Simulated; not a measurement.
# RhMn, r2SCAN: a self-consistent calculation at fixed positions

Program: an electronic-structure code (development build), plane waves with its own PAW datasets. The cell is a known structure type with other elements put in, at an estimated volume. It was generated, and needn't be a real material.

## Input

Lengths are in Å, energies in eV and positions fractional. Keys for the starting density, mixing and convergence are left out.

```yaml
crystal:
  lattice:
    - [2.996189, 0.0, 0.0]
    - [0.0, 2.996189, 0.0]
    - [0.0, 0.0, 2.996189]
  atoms:
    - { symbol: Rh, position: [0.5, 0.5, 0.5] }
    - { symbol: Mn, position: [0.0, 0.0, 0.0] }
kpoints:
  mp_grid: { grid: [6, 6, 6], shift: [0.0, 0.0, 0.0] }
magnetization:
  spin_polarized: false
scf:
  occupations: { method: fermi_dirac }
  lower_state_search: "off"
hamiltonian:
  pseudopotentials: { kind: paw }
  xc: r2scan
basis:
  ecutwfc: 500
```

## Result

- Free energy: -10317.9384 eV per cell, -5158.9692 eV per atom (its zero depends on the PAW datasets)
- Energy extrapolated to zero smearing: -10317.8496 eV per cell
- Valence electrons: 32
- k-points at the start of the run: 20
- Spin: not polarised

Electrons near each atom are the smooth valence density's integral over a sphere (radii in Å: Rh 1.40, Mn 1.40). The spheres may overlap, only waves up to 11 Å⁻¹ are summed, and the values aren't ionic charges.

| Atom | Electrons |
|---|---|
| Rh 1 | 16.41 |
| Mn 2 | 14.68 |

Long-wave Fourier components of the smooth valence density, as its integral over the cell times exp(-iG·r), in electrons:

| h k l | d, Å | Re | Im |
|---|---|---|---|
| 0 0 1 | 2.996 | -0.31 | 0.00 |
| 0 1 0 | 2.996 | -0.31 | 0.00 |
| 1 0 0 | 2.996 | -0.31 | 0.00 |
| 0 1 1 | 2.119 | 15.1 | 0.00 |
| 0 1 -1 | 2.119 | 15.1 | 0.00 |
| 1 0 1 | 2.119 | 15.1 | 0.00 |
| 1 0 -1 | 2.119 | 15.1 | 0.00 |
| 1 1 0 | 2.119 | 15.1 | 0.00 |
| 1 -1 0 | 2.119 | 15.1 | 0.00 |
| 1 1 1 | 1.730 | 1.19 | 0.00 |
| 1 1 -1 | 1.730 | 1.19 | 0.00 |
| 1 -1 1 | 1.730 | 1.19 | 0.00 |
| 1 -1 -1 | 1.730 | 1.19 | 0.00 |
| 0 0 2 | 1.498 | 8.92 | 0.00 |

This state isn't known to be the ground state.
